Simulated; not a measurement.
# BiKO6Li6, PBE: a self-consistent calculation at fixed positions

Program: an electronic-structure code (development build), plane waves with its own PAW datasets. The cell is disordered. It was generated, and needn't be a real material.

## Input

Lengths are in Å, energies in eV and positions fractional. Keys for the starting density, mixing and convergence are left out.

```yaml
crystal:
  lattice:
    - [6.095239, 0.547892, 0.527106]
    - [0.466666, 4.31614, 0.109466]
    - [-0.830588, 0.206148, 6.257131]
  atoms:
    - { symbol: Bi, position: [0.338909, 0.303852, 0.38447] }
    - { symbol: K, position: [0.764647, 0.628154, 0.964829] }
    - { symbol: O, position: [0.752626, 0.103993, 0.710662] }
    - { symbol: O, position: [0.373886, 0.418166, 0.708478] }
    - { symbol: O, position: [0.692461, 0.212564, 0.457105] }
    - { symbol: O, position: [0.074146, 0.014444, 0.310111] }
    - { symbol: O, position: [0.158836, 0.420183, 0.856203] }
    - { symbol: O, position: [0.103385, 0.640567, 0.184066] }
    - { symbol: Li, position: [0.203425, 0.941984, 0.644586] }
    - { symbol: Li, position: [0.385708, 0.797423, 0.207291] }
    - { symbol: Li, position: [0.067548, 0.037173, 0.988237] }
    - { symbol: Li, position: [0.458456, 0.223251, 0.002496] }
    - { symbol: Li, position: [0.566139, 0.673772, 0.549234] }
    - { symbol: Li, position: [0.922366, 0.483247, 0.409483] }
kpoints:
  mp_grid: { grid: [3, 4, 3], shift: [0.5, 0.5, 0.5] }
magnetization:
  spin_polarized: false
scf:
  occupations: { method: fermi_dirac, width: 0.1052 }
  lower_state_search: "off"
hamiltonian:
  pseudopotentials: { kind: paw }
  xc: pbe
basis:
  ecutwfc: 420
```

## Result

- Free energy: -18556.5541 eV per cell, -1325.4682 eV per atom (its zero depends on the PAW datasets)
- Energy extrapolated to zero smearing: -18556.4811 eV per cell
- Valence electrons: 78
- k-points at the start of the run: 18
- Spin: not polarised

Electrons near each atom are the smooth valence density's integral over a sphere (radii in Å: Bi 1.40, K 1.40, O 0.95, Li 1.40). The spheres may overlap, only waves up to 11 Å⁻¹ are summed, and the values aren't ionic charges.

| Atom | Electrons |
|---|---|
| Bi 1 | 13.27 |
| K 2 | 7.98 |
| O 3 | 5.48 |
| O 4 | 5.61 |
| O 5 | 5.56 |
| O 6 | 5.55 |
| O 7 | 5.51 |
| O 8 | 5.62 |
| Li 9 | 2.81 |
| Li 10 | 3.53 |
| Li 11 | 3.16 |
| Li 12 | 3.15 |
| Li 13 | 3.07 |
| Li 14 | 3.10 |

Long-wave Fourier components of the smooth valence density, as the integral over the cell of the density times exp(-iG·r), in electrons:

| h k l | d, Å | Re | Im |
|---|---|---|---|
| 0 0 1 | 6.301 | -7.01 | -4.34 |
| 1 0 0 | 6.013 | -0.52 | -10.5 |
| 1 0 -1 | 4.468 | 17.6 | 7.12 |
| 0 1 0 | 4.251 | -7.72 | -13.2 |
| 1 0 1 | 4.241 | -0.21 | -1.76 |
| 1 1 0 | 3.853 | -1.27 | 14.1 |
| 0 1 1 | 3.614 | -1.83 | 10.2 |
| 0 1 -1 | 3.441 | -7.23 | 15.2 |
| 1 1 1 | 3.308 | -9.90 | -4.79 |
| 1 1 -1 | 3.266 | -5.50 | -4.77 |
| 1 -1 0 | 3.185 | 8.24 | -2.25 |
| 0 0 2 | 3.150 | -2.14 | 10.8 |
| 2 0 0 | 3.007 | -10.1 | -1.65 |
| 1 -1 -1 | 2.922 | 8.66 | -2.78 |

This state isn't known to be the ground state.
